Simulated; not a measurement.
# O6Sn6, a composed functional: a self-consistent calculation at fixed positions

Program: an electronic-structure code (development build), plane waves with its own PAW datasets. The cell is a slab in vacuum. It was generated, and needn't be a real material.

## Input

Lengths are in Å, energies in eV and positions fractional. Keys for the starting density, mixing and convergence are left out.

```yaml
crystal:
  lattice:
    - [3.701669, 0.0, 0.0]
    - [-0.157481, 8.658367, 0.0]
    - [0.0, 0.0, 21.91353791]
  atoms:
    - { symbol: O, position: [0.96157, 0.939705, 0.38788807] }
    - { symbol: O, position: [0.010661, 0.588522, 0.47493738] }
    - { symbol: O, position: [0.012891, 0.226367, 0.56888459] }
    - { symbol: O, position: [0.486277, 0.724589, 0.44489479] }
    - { symbol: O, position: [0.523121, 0.387648, 0.52931307] }
    - { symbol: O, position: [0.57417, 0.027465, 0.61211193] }
    - { symbol: Sn, position: [0.441888, 0.974469, 0.43521369] }
    - { symbol: Sn, position: [0.507509, 0.618371, 0.53131656] }
    - { symbol: Sn, position: [0.481937, 0.289086, 0.60595669] }
    - { symbol: Sn, position: [0.016949, 0.678563, 0.3926912] }
    - { symbol: Sn, position: [0.948773, 0.292624, 0.47835714] }
    - { symbol: Sn, position: [0.012252, 0.965838, 0.56651757] }
kpoints:
  mp_grid: { grid: [5, 2, 1], shift: [0.5, 0.5, 0.0] }
magnetization:
  spin_polarized: false
scf:
  occupations: { method: fermi_dirac }
  lower_state_search: "off"
hamiltonian:
  pseudopotentials: { kind: paw }
  xc: { exchange: r2scan, correlation: pbe }
efield:
  axis: 3
  dipole_correction: true
basis:
  ecutwfc: 500
```

## Result

- Free energy: -39637.4298 eV per cell, -3303.1192 eV per atom (its zero depends on the PAW datasets)
- Energy extrapolated to zero smearing: -39637.4290 eV per cell
- Valence electrons: 120
- k-points at the start of the run: 5
- Spin: not polarised

Electrons near each atom are the smooth valence density's integral over a sphere (radii in Å: O 0.95, Sn 1.40). The spheres may overlap, only waves up to 11 Å⁻¹ are summed, and the values aren't ionic charges.

| Atom | Electrons |
|---|---|
| O 1 | 5.68 |
| O 2 | 5.80 |
| O 3 | 5.88 |
| O 4 | 5.81 |
| O 5 | 5.95 |
| O 6 | 5.69 |
| Sn 7 | 12.23 |
| Sn 8 | 12.38 |
| Sn 9 | 12.69 |
| Sn 10 | 12.41 |
| Sn 11 | 12.21 |
| Sn 12 | 12.23 |

Long-wave Fourier components of the smooth valence density, as its integral over the cell times exp(-iG·r), in electrons:

| h k l | d, Å | Re | Im |
|---|---|---|---|
| 0 0 1 | 21.913 | -106 | 1.53 |
| 0 0 2 | 10.957 | 70.2 | -2.70 |
| 0 1 0 | 8.658 | 5.35 | 0.71 |
| 0 1 1 | 8.053 | 15.9 | 0.74 |
| 0 1 -1 | 8.053 | -21.5 | -1.41 |
| 0 0 3 | 7.304 | -27.6 | 3.22 |
| 0 1 2 | 6.793 | -32.6 | -1.89 |
| 0 1 -2 | 6.793 | 24.7 | 0.62 |
| 0 1 3 | 5.583 | 38.3 | 2.02 |
| 0 1 -3 | 5.583 | -13.4 | 1.65 |
| 0 0 4 | 5.478 | -6.23 | -2.90 |
| 0 1 4 | 4.630 | -32.5 | -1.09 |
| 0 1 -4 | 4.630 | -6.73 | -4.70 |
| 0 0 5 | 4.383 | 22.8 | 1.80 |

This state isn't known to be the ground state.
